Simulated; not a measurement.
# LaIr3B2, PBE: a self-consistent calculation at fixed positions

Program: an electronic-structure code (development build), plane waves with its own PAW datasets. The cell is strained, with displaced atoms. It was generated, and needn't be a real material.

## Input

Lengths are in Å, energies in eV and positions fractional. Keys for the starting density, mixing and convergence are left out.

```yaml
crystal:
  lattice:
    - [5.51977, 0.034881, -0.017187]
    - [-2.729677, 4.96443, 0.033406]
    - [-0.009661, 0.016106, 3.237728]
  atoms:
    - { symbol: La, position: [0.998915, 0.980471, 0.985355] }
    - { symbol: Ir, position: [0.525286, 0.995999, 0.481743] }
    - { symbol: Ir, position: [0.540184, 0.525643, 0.545786] }
    - { symbol: Ir, position: [0.998629, 0.431222, 0.5111] }
    - { symbol: B, position: [0.302873, 0.630106, 0.051979] }
    - { symbol: B, position: [0.590733, 0.291329, 0.078695] }
kpoints:
  mp_grid: { grid: [4, 4, 6], shift: [0.5, 0.5, 0.0] }
magnetization:
  spin_polarized: false
scf:
  occupations: { method: fermi_dirac }
  lower_state_search: "off"
hamiltonian:
  pseudopotentials: { kind: paw }
  xc: pbe
basis:
  ecutwfc: 420
```

## Result

- Free energy: -42370.2985 eV per cell, -7061.7164 eV per atom (its zero depends on the PAW datasets)
- Energy extrapolated to zero smearing: -42370.2521 eV per cell
- Valence electrons: 68
- k-points at the start of the run: 48
- Spin: not polarised

Electrons near each atom are the smooth valence density's integral over a sphere (radii in Å: La 1.40, Ir 1.40, B 1.15). The spheres may overlap, only waves up to 11 Å⁻¹ are summed, and the values aren't ionic charges.

| Atom | Electrons |
|---|---|
| La 1 | 8.37 |
| Ir 2 | 16.20 |
| Ir 3 | 16.20 |
| Ir 4 | 16.12 |
| B 5 | 2.88 |
| B 6 | 3.06 |

Long-wave Fourier components of the smooth valence density, as its integral over the cell times exp(-iG·r), in electrons:

| h k l | d, Å | Re | Im |
|---|---|---|---|
| 0 1 0 | 4.981 | -7.20 | -2.88 |
| 1 0 0 | 4.854 | -8.41 | 4.88 |
| 1 -1 0 | 4.803 | -6.82 | 5.91 |
| 0 0 1 | 3.238 | -24.2 | 1.67 |
| 1 1 0 | 2.861 | -3.83 | -4.68 |
| 1 -2 0 | 2.830 | -6.70 | -6.94 |
| 2 -1 0 | 2.760 | -3.04 | 4.41 |
| 0 1 1 | 2.727 | 9.58 | -1.04 |
| 0 1 -1 | 2.702 | 10.3 | 5.75 |
| 1 -1 -1 | 2.697 | 10.7 | -8.53 |
| 1 0 -1 | 2.694 | 10.7 | -4.16 |
| 1 0 1 | 2.693 | 9.61 | -3.93 |
| 1 -1 1 | 2.672 | 10.6 | -1.19 |
| 0 2 0 | 2.491 | 22.6 | 4.08 |

This state isn't known to be the ground state.
